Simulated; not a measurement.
# F8Na2Au2, r2SCAN: a self-consistent calculation at fixed positions

Program: an electronic-structure code (development build), plane waves with its own PAW datasets. The cell matches entry 1510141 of the Crystallography Open Database, at 1.016 times its volume per atom.

## Input

Lengths are in Å, energies in eV and positions fractional. Keys for the starting density, mixing and convergence are left out.

```yaml
crystal:
  lattice:
    - [-2.83540814, 2.83540814, 5.27365804]
    - [2.83540814, -2.83540814, 5.27365804]
    - [2.83540814, 2.83540814, -5.27365804]
  atoms:
    - { symbol: F, position: [0.812, 0.312, 0.854] }
    - { symbol: F, position: [0.312, 0.458, 0.5] }
    - { symbol: F, position: [0.458, 0.958, 0.146] }
    - { symbol: F, position: [0.958, 0.812, 0.5] }
    - { symbol: F, position: [0.688, 0.542, 0.5] }
    - { symbol: F, position: [0.188, 0.688, 0.146] }
    - { symbol: F, position: [0.042, 0.188, 0.5] }
    - { symbol: F, position: [0.542, 0.042, 0.854] }
    - { symbol: Na, position: [0.25, 0.25, 0.0] }
    - { symbol: Na, position: [0.75, 0.75, 0.0] }
    - { symbol: Au, position: [0.5, 0.0, 0.5] }
    - { symbol: Au, position: [0.0, 0.5, 0.5] }
kpoints:
  mp_grid: { grid: [4, 4, 5], shift: [0.0, 0.0, 0.0] }
magnetization:
  spin_polarized: false
scf:
  occupations: { method: tetrahedron }
  lower_state_search: "off"
hamiltonian:
  pseudopotentials: { kind: paw }
  xc: r2scan
basis:
  ecutwfc: 500
```

## Result

- Free energy: -35781.6407 eV per cell, -2981.8034 eV per atom (its zero depends on the PAW datasets)
- Valence electrons: 112
- k-points at the start of the run: 27
- Spin: not polarised

Electrons near each atom are the smooth valence density's integral over a sphere (radii in Å: F 0.96, Na 1.40, Au 1.40). The spheres may overlap, only waves up to 11 Å⁻¹ are summed, and the values aren't ionic charges.

| Atom | Electrons |
|---|---|
| F 1 | 6.68 |
| F 2 | 6.68 |
| F 3 | 6.68 |
| F 4 | 6.68 |
| F 5 | 6.68 |
| F 6 | 6.68 |
| F 7 | 6.68 |
| F 8 | 6.68 |
| Na 9 | 8.29 |
| Na 10 | 8.29 |
| Au 11 | 17.84 |
| Au 12 | 17.84 |

Long-wave Fourier components of the smooth valence density, as the integral over the cell of the density times exp(-iG·r), in electrons:

| h k l | d, Å | Re | Im |
|---|---|---|---|
| 1 1 -1 | 5.274 | 9.15 | 0.00 |
| 0 0 1 | 4.010 | -22.9 | 0.00 |
| 1 -1 0 | 4.010 | -22.9 | 0.00 |
| 0 2 -1 | 3.192 | -36.8 | 0.00 |
| 1 1 0 | 3.192 | -36.8 | 0.00 |
| 1 1 -2 | 3.192 | -36.8 | 0.00 |
| 2 0 -1 | 3.192 | -36.8 | 0.00 |
| 1 -1 1 | 2.835 | 9.12 | 0.00 |
| 1 -1 -1 | 2.835 | 9.12 | 0.00 |
| 2 2 -2 | 2.637 | -5.97 | 0.00 |
| 0 2 0 | 2.497 | 9.74 | 0.00 |
| 0 2 -2 | 2.497 | 9.74 | 0.00 |
| 2 0 0 | 2.497 | 9.74 | 0.00 |
| 2 0 -2 | 2.497 | 9.74 | 0.00 |

This state isn't known to be the ground state.
